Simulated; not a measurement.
# Mn2, a composed functional: a self-consistent calculation at fixed positions

Program: an electronic-structure code (development build), plane waves with its own PAW datasets. The cell is a known structure type with other elements put in, at an estimated volume. It was generated, and needn't be a real material.

## Input

Lengths are in Å, energies in eV and positions fractional. Keys for the starting density, mixing and convergence are left out.

```yaml
crystal:
  lattice:
    - [1.612379, 2.792721, 0.0]
    - [-1.612379, 2.792721, 0.0]
    - [0.0, 0.0, 5.307606]
  atoms:
    - { symbol: Mn, position: [0.3333, 0.3334, 0.25] }
    - { symbol: Mn, position: [0.6666, 0.6667, 0.75] }
kpoints:
  mp_grid: { grid: [6, 6, 4], shift: [0.0, 0.0, 0.5] }
magnetization:
  spin_polarized: false
scf:
  occupations: { method: fermi_dirac }
  lower_state_search: "off"
hamiltonian:
  pseudopotentials: { kind: paw }
  xc: { exchange: { slater: 0.14, pbe: 0.86 }, correlation: lda }
basis:
  ecutwfc: 420
```

## Result

- Free energy: -7821.6046 eV per cell, -3910.8023 eV per atom (its zero depends on the PAW datasets)
- Energy extrapolated to zero smearing: -7821.4372 eV per cell
- Valence electrons: 30
- k-points at the start of the run: 26
- Spin: not polarised

Electrons near each atom are the smooth valence density's integral over a sphere (radii in Å: Mn 1.40). The spheres may overlap, only waves up to 11 Å⁻¹ are summed, and the values aren't ionic charges.

| Atom | Electrons |
|---|---|
| Mn 1 | 13.78 |
| Mn 2 | 13.78 |

Long-wave Fourier components of the smooth valence density, as its integral over the cell times exp(-iG·r), in electrons:

| h k l | d, Å | Re | Im |
|---|---|---|---|
| 0 1 0 | 2.793 | -9.87 | 0.00 |
| 1 0 0 | 2.793 | -9.87 | 0.00 |
| 1 1 0 | 2.793 | -9.87 | 0.00 |
| 0 0 2 | 2.654 | -19.1 | 0.00 |
| 0 1 1 | 2.471 | -15.7 | 0.00 |
| 0 1 -1 | 2.471 | 15.7 | 0.00 |
| 1 0 1 | 2.471 | -15.7 | 0.00 |
| 1 0 -1 | 2.471 | 15.7 | 0.00 |
| 1 1 1 | 2.471 | 15.7 | 0.00 |
| 1 1 -1 | 2.471 | -15.7 | 0.00 |
| 0 1 2 | 1.924 | 7.27 | 0.00 |
| 0 1 -2 | 1.924 | 7.27 | 0.00 |
| 1 0 2 | 1.924 | 7.27 | 0.00 |
| 1 0 -2 | 1.924 | 7.27 | 0.00 |

This state isn't known to be the ground state.
